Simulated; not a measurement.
# PdTm, r2SCAN: a self-consistent calculation at fixed positions

Program: an electronic-structure code (development build), plane waves with its own PAW datasets. The cell is a known structure type with other elements put in, at an estimated volume. It was generated, and needn't be a real material.

## Input

Lengths are in Å, energies in eV and positions fractional. Keys for the starting density, mixing and convergence are left out.

```yaml
crystal:
  lattice:
    - [3.38544105, 0.0, 0.0]
    - [0.0, 3.38544105, 0.0]
    - [0.0, 0.0, 3.38544105]
  atoms:
    - { symbol: Pd, position: [0.5, 0.5, 0.5], spin: 1.0 }
    - { symbol: Tm, position: [0.0, 0.0, 0.0], spin: -2.0 }
kpoints:
  mp_grid: { grid: [5, 5, 5], shift: [0.5, 0.5, 0.5] }
magnetization:
  spin_polarized: true
scf:
  occupations: { method: fermi_dirac, width: 0.0399 }
hamiltonian:
  pseudopotentials: { kind: paw }
  xc: r2scan
basis:
  ecutwfc: 500
```

## Result

- Free energy: -19910.3427 eV per cell, -9955.1714 eV per atom (its zero depends on the PAW datasets)
- Energy extrapolated to zero smearing: -19910.3344 eV per cell
- Valence electrons: 41
- k-points at the start of the run: 63 (the crystal's symmetry wasn't imposed)
- Spin: collinear
- Total spin moment of the cell: about -2.0 μB

Electrons near each atom are the smooth valence density's integral over a sphere (radii in Å: Pd 1.40, Tm 1.40). The spheres may overlap, only waves up to 11 Å⁻¹ are summed, and the values aren't ionic charges. The spin moments are the program's own, from other spheres that don't overlap.

| Atom | Electrons | Spin moment, μB |
|---|---|---|
| Pd 1 | 17.37 | -0.03 |
| Tm 2 | 20.92 | -1.80 |

Long-wave Fourier components of the smooth valence density, as its integral over the cell times exp(-iG·r), in electrons:

| h k l | d, Å | Re | Im |
|---|---|---|---|
| 0 0 1 | 3.385 | 3.91 | 0.00 |
| 0 1 0 | 3.385 | 3.91 | 0.00 |
| 1 0 0 | 3.385 | 3.93 | 0.00 |
| 0 1 1 | 2.394 | 22.8 | 0.00 |
| 0 1 -1 | 2.394 | 22.8 | 0.00 |
| 1 0 1 | 2.394 | 22.8 | 0.00 |
| 1 0 -1 | 2.394 | 22.8 | 0.00 |
| 1 1 0 | 2.394 | 22.8 | 0.00 |
| 1 -1 0 | 2.394 | 22.8 | 0.00 |
| 1 1 1 | 1.955 | 4.27 | 0.00 |
| 1 1 -1 | 1.955 | 4.25 | 0.00 |
| 1 -1 1 | 1.955 | 4.25 | 0.00 |
| 1 -1 -1 | 1.955 | 4.27 | 0.00 |
| 0 0 2 | 1.693 | 15.1 | 0.00 |

This state isn't known to be the ground state. An open f shell has many self-consistent states, and a run often ends in a higher one.
